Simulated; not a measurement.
# PdRb2Cl6Br, PBE: a self-consistent calculation at fixed positions

Program: an electronic-structure code (development build), plane waves with its own PAW datasets. The cell is a crystal's, with a point defect. It was generated, and needn't be a real material.

## Input

Lengths are in Å, energies in eV and positions fractional. Keys for the starting density, mixing and convergence are left out.

```yaml
crystal:
  lattice:
    - [0.002907, 5.296199, 5.286708]
    - [5.424832, -0.003332, 5.292948]
    - [5.378854, 5.256461, 0.042646]
  atoms:
    - { symbol: Pd, position: [0.994268, 0.978737, 0.001572] }
    - { symbol: Rb, position: [0.222538, 0.256746, 0.293007] }
    - { symbol: Rb, position: [0.764453, 0.733109, 0.745983] }
    - { symbol: Cl, position: [0.762734, 0.232776, 0.266082] }
    - { symbol: Cl, position: [0.259511, 0.755786, 0.216937] }
    - { symbol: Cl, position: [0.241968, 0.754294, 0.753346] }
    - { symbol: Cl, position: [0.768716, 0.218645, 0.721886] }
    - { symbol: Cl, position: [0.249219, 0.219661, 0.796959] }
    - { symbol: Cl, position: [0.743076, 0.805303, 0.224049] }
    - { symbol: Br, position: [0.387291, 0.652581, 0.473658] }
kpoints:
  mp_grid: { grid: [3, 3, 3], shift: [0.5, 0.5, 0.0] }
magnetization:
  spin_polarized: false
scf:
  occupations: { method: fermi_dirac }
  lower_state_search: "off"
hamiltonian:
  pseudopotentials: { kind: paw }
  xc: pbe
basis:
  ecutwfc: 420
```

## Result

- Free energy: -22774.8457 eV per cell, -2277.4846 eV per atom (its zero depends on the PAW datasets)
- Energy extrapolated to zero smearing: -22774.7696 eV per cell
- Valence electrons: 85
- k-points at the start of the run: 14
- Spin: not polarised

Electrons near each atom are the smooth valence density's integral over a sphere (radii in Å: Pd 1.40, Rb 1.40, Cl 1.28, Br 1.40). The spheres may overlap, only waves up to 11 Å⁻¹ are summed, and the values aren't ionic charges.

| Atom | Electrons |
|---|---|
| Pd 1 | 17.05 |
| Rb 2 | 7.43 |
| Rb 3 | 7.42 |
| Cl 4 | 6.10 |
| Cl 5 | 6.26 |
| Cl 6 | 6.27 |
| Cl 7 | 6.11 |
| Cl 8 | 6.13 |
| Cl 9 | 6.24 |
| Br 10 | 6.23 |

Long-wave Fourier components of the smooth valence density, as its integral over the cell times exp(-iG·r), in electrons:

| h k l | d, Å | Re | Im |
|---|---|---|---|
| 0 1 0 | 6.157 | 17.0 | 6.03 |
| 1 1 1 | 6.153 | 10.4 | 2.66 |
| 1 0 0 | 6.149 | 14.5 | -2.72 |
| 0 0 1 | 6.088 | 10.8 | -0.88 |
| 0 1 1 | 5.400 | 16.7 | 1.10 |
| 1 0 1 | 5.278 | 16.4 | 2.87 |
| 1 1 0 | 5.268 | 18.3 | 1.17 |
| 1 -1 0 | 3.790 | 14.1 | 5.51 |
| 1 2 1 | 3.788 | 16.0 | 4.41 |
| 1 1 2 | 3.759 | 18.4 | -3.56 |
| 1 0 -1 | 3.754 | 17.3 | 0.51 |
| 2 1 1 | 3.742 | 17.5 | 4.30 |
| 0 1 -1 | 3.716 | 17.1 | 2.11 |
| 0 2 1 | 3.256 | 18.2 | 6.13 |

This state isn't known to be the ground state.
